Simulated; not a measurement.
# V2Cl6Rb2, r2SCAN: a self-consistent calculation at fixed positions

Program: an electronic-structure code (development build), plane waves with its own PAW datasets. The cell is a known structure type with other elements put in, at an estimated volume. It was generated, and needn't be a real material.

## Input

Lengths are in Å, energies in eV and positions fractional. Keys for the starting density, mixing and convergence are left out.

```yaml
crystal:
  lattice:
    - [5.07096413, 0.0, 0.0]
    - [0.0, 5.07096413, 0.0]
    - [0.0, 0.0, 10.14192826]
  atoms:
    - { symbol: V, position: [0.0, 0.0, 0.0], spin: 2.0 }
    - { symbol: V, position: [0.0, 0.0, 0.5], spin: -2.0 }
    - { symbol: Cl, position: [0.5, 0.0, 0.0] }
    - { symbol: Cl, position: [0.5, 0.0, 0.5] }
    - { symbol: Cl, position: [0.0, 0.5, 0.0] }
    - { symbol: Cl, position: [0.0, 0.5, 0.5] }
    - { symbol: Cl, position: [0.0, 0.0, 0.25] }
    - { symbol: Cl, position: [0.0, 0.0, 0.75] }
    - { symbol: Rb, position: [0.5, 0.5, 0.25] }
    - { symbol: Rb, position: [0.5, 0.5, 0.75] }
kpoints:
  mp_grid: { grid: [4, 4, 2], shift: [0.0, 0.0, 0.0] }
magnetization:
  spin_polarized: true
scf:
  occupations: { method: fermi_dirac }
hamiltonian:
  pseudopotentials: { kind: paw }
  xc: r2scan
basis:
  ecutwfc: 500
```

## Result

- Free energy: -18910.4563 eV per cell, -1891.0456 eV per atom (its zero depends on the PAW datasets)
- Energy extrapolated to zero smearing: -18910.4560 eV per cell
- Valence electrons: 86
- k-points at the start of the run: 12
- Spin: collinear
- Total spin moment of the cell: about 0.0 μB

Electrons near each atom are the smooth valence density's integral over a sphere (radii in Å: V 1.40, Cl 1.28, Rb 1.40). The spheres may overlap, only waves up to 11 Å⁻¹ are summed, and the values aren't ionic charges. The spin moments are the program's own, from other spheres that don't overlap.

| Atom | Electrons | Spin moment, μB |
|---|---|---|
| V 1 | 11.79 | 2.52 |
| V 2 | 11.79 | -2.52 |
| Cl 3 | 6.27 | 0.01 |
| Cl 4 | 6.27 | -0.01 |
| Cl 5 | 6.27 | 0.01 |
| Cl 6 | 6.27 | -0.01 |
| Cl 7 | 6.27 | 0.00 |
| Cl 8 | 6.27 | 0.00 |
| Rb 9 | 7.44 | 0.00 |
| Rb 10 | 7.44 | 0.00 |

Long-wave Fourier components of the smooth valence density, as its integral over the cell times exp(-iG·r), in electrons:

| h k l | d, Å | Re | Im |
|---|---|---|---|
| 0 0 2 | 5.071 | 19.5 | 0.00 |
| 0 1 0 | 5.071 | 19.5 | 0.00 |
| 1 0 0 | 5.071 | 19.5 | 0.00 |
| 0 1 2 | 3.586 | 19.8 | 0.00 |
| 0 1 -2 | 3.586 | 19.8 | 0.00 |
| 1 0 2 | 3.586 | 19.8 | 0.00 |
| 1 0 -2 | 3.586 | 19.8 | 0.00 |
| 1 1 0 | 3.586 | 19.8 | 0.00 |
| 1 -1 0 | 3.586 | 19.8 | 0.00 |
| 1 1 2 | 2.928 | -12.1 | 0.00 |
| 1 1 -2 | 2.928 | -12.1 | 0.00 |
| 1 -1 2 | 2.928 | -12.1 | 0.00 |
| 1 -1 -2 | 2.928 | -12.1 | 0.00 |
| 0 0 4 | 2.535 | 37.0 | 0.00 |

This state isn't known to be the ground state.
